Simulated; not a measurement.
# Rb2Cl6Mn, PBEsol: a self-consistent calculation at fixed positions

Program: an electronic-structure code (development build), plane waves with its own PAW datasets. The cell is strained, with displaced atoms. It was generated, and needn't be a real material.

## Input

Lengths are in Å, energies in eV and positions fractional. Keys for the starting density, mixing and convergence are left out.

```yaml
crystal:
  lattice:
    - [-0.009649, 4.747425, 4.750339]
    - [4.754748, -0.017403, 4.758092]
    - [4.74193, 4.74236, -0.004585]
  atoms:
    - { symbol: Rb, position: [0.237358, 0.242973, 0.263503] }
    - { symbol: Rb, position: [0.746192, 0.758779, 0.74216] }
    - { symbol: Cl, position: [0.749289, 0.226525, 0.239871] }
    - { symbol: Cl, position: [0.222185, 0.782928, 0.245625] }
    - { symbol: Cl, position: [0.221275, 0.79841, 0.770522] }
    - { symbol: Cl, position: [0.766703, 0.224546, 0.76511] }
    - { symbol: Cl, position: [0.210322, 0.240118, 0.785526] }
    - { symbol: Cl, position: [0.760735, 0.753648, 0.23476] }
    - { symbol: Mn, position: [0.009208, 0.99938, 0.995628] }
kpoints:
  mp_grid: { grid: [4, 3, 4], shift: [0.5, 0.5, 0.0] }
magnetization:
  spin_polarized: false
scf:
  occupations: { method: gaussian, width: 0.0172 }
  lower_state_search: "off"
hamiltonian:
  pseudopotentials: { kind: paw }
  xc: pbesol
basis:
  ecutwfc: 420
```

## Result

- Free energy: -16678.3935 eV per cell, -1853.1548 eV per atom (its zero depends on the PAW datasets)
- Energy extrapolated to zero smearing: -16678.3916 eV per cell
- Valence electrons: 75
- k-points at the start of the run: 24
- Spin: not polarised

Electrons near each atom are the smooth valence density's integral over a sphere (radii in Å: Rb 1.40, Cl 1.28, Mn 1.40). The spheres may overlap, only waves up to 11 Å⁻¹ are summed, and the values aren't ionic charges.

| Atom | Electrons |
|---|---|
| Rb 1 | 7.46 |
| Rb 2 | 7.46 |
| Cl 3 | 6.23 |
| Cl 4 | 6.24 |
| Cl 5 | 6.35 |
| Cl 6 | 6.23 |
| Cl 7 | 6.29 |
| Cl 8 | 6.19 |
| Mn 9 | 15.44 |

Long-wave Fourier components of the smooth valence density, as the integral over the cell of the density times exp(-iG·r), in electrons:

| h k l | d, Å | Re | Im |
|---|---|---|---|
| 0 1 0 | 5.505 | 18.9 | -0.22 |
| 1 0 0 | 5.493 | 17.9 | -0.28 |
| 0 0 1 | 5.485 | 15.8 | 0.10 |
| 1 1 1 | 5.478 | 16.3 | -0.37 |
| 1 1 0 | 4.756 | 10.8 | -2.15 |
| 1 0 1 | 4.753 | 10.8 | 0.10 |
| 0 1 1 | 4.753 | 11.1 | 0.75 |
| 1 -1 0 | 3.369 | 13.2 | -1.34 |
| 0 1 -1 | 3.367 | 12.6 | -1.25 |
| 1 2 1 | 3.363 | 13.1 | -0.24 |
| 1 0 -1 | 3.361 | 12.9 | -1.93 |
| 2 1 1 | 3.358 | 12.4 | -0.78 |
| 1 1 2 | 3.353 | 12.7 | 0.83 |
| 1 -1 1 | 2.873 | 8.51 | -0.25 |

This state isn't known to be the ground state. Spin polarisation was switched off, and a magnetic state may lie much lower.
